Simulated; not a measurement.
# LaO6, r2SCAN: a self-consistent calculation at fixed positions

Program: an electronic-structure code (development build), plane waves with its own PAW datasets. The system is an isolated atom, molecule or cluster in a periodic box.

## Input

Lengths are in Å, energies in eV and positions fractional. Keys for the starting density, mixing and convergence are left out.

```yaml
crystal:
  lattice:
    - [11.509001, 0.0, 0.0]
    - [0.0, 11.293471, 0.0]
    - [0.0, 0.0, 11.877469]
  atoms:
    - { symbol: La, position: [0.501622217, 0.498190462, 0.504562825] }
    - { symbol: O, position: [0.627743385, 0.608511406, 0.401253391] }
    - { symbol: O, position: [0.445734059, 0.391544458, 0.344039687] }
    - { symbol: O, position: [0.644945654, 0.361830357, 0.534837974] }
    - { symbol: O, position: [0.355054346, 0.638169643, 0.471329381] }
    - { symbol: O, position: [0.553114114, 0.608568479, 0.655960313] }
    - { symbol: O, position: [0.38067431, 0.379149039, 0.617928518] }
kpoints:
  mp_grid: { grid: [1, 1, 1], shift: [0.0, 0.0, 0.0] }
magnetization:
  spin_polarized: true
scf:
  occupations: { method: methfessel_paxton, width: 0.0127 }
hamiltonian:
  pseudopotentials: { kind: paw }
  xc: r2scan
basis:
  ecutwfc: 500
```

## Result

- Free energy: -9655.4684 eV per cell, -1379.3526 eV per atom (its zero depends on the PAW datasets)
- Energy extrapolated to zero smearing: -9655.4684 eV per cell
- Valence electrons: 47
- k-points at the start of the run: 1
- Spin: collinear
- Total spin moment of the cell: about 9.0 μB

Electrons near each atom are the smooth valence density's integral over a sphere (radii in Å: La 1.40, O 0.95). The spheres may overlap, only waves up to 11 Å⁻¹ are summed, and the values aren't ionic charges. The spin moments are the program's own, from other spheres that don't overlap.

| Atom | Electrons | Spin moment, μB |
|---|---|---|
| La 1 | 8.38 | 0.14 |
| O 2 | 5.25 | 1.34 |
| O 3 | 5.22 | 1.41 |
| O 4 | 5.24 | 1.35 |
| O 5 | 5.22 | 1.41 |
| O 6 | 5.25 | 1.34 |
| O 7 | 5.21 | 1.42 |

Long-wave Fourier components of the smooth valence density, as its integral over the cell times exp(-iG·r), in electrons:

| h k l | d, Å | Re | Im |
|---|---|---|---|
| 0 0 1 | 11.877 | -37.2 | 1.07 |
| 1 0 0 | 11.509 | -36.6 | 0.30 |
| 0 1 0 | 11.293 | -35.4 | -0.44 |
| 1 0 1 | 8.265 | 28.6 | -1.47 |
| 1 0 -1 | 8.265 | 28.4 | 0.40 |
| 0 1 1 | 8.184 | 28.6 | -0.58 |
| 0 1 -1 | 8.184 | 27.6 | 0.65 |
| 1 1 0 | 8.061 | 27.4 | 0.02 |
| 1 -1 0 | 8.061 | 29.0 | -0.91 |
| 1 1 1 | 6.670 | -22.4 | 0.85 |
| 1 1 -1 | 6.670 | -24.4 | -0.02 |
| 1 -1 1 | 6.670 | -22.1 | 1.45 |
| 1 -1 -1 | 6.670 | -19.4 | -0.01 |
| 0 0 2 | 5.939 | 16.2 | -1.13 |

This state isn't known to be the ground state.
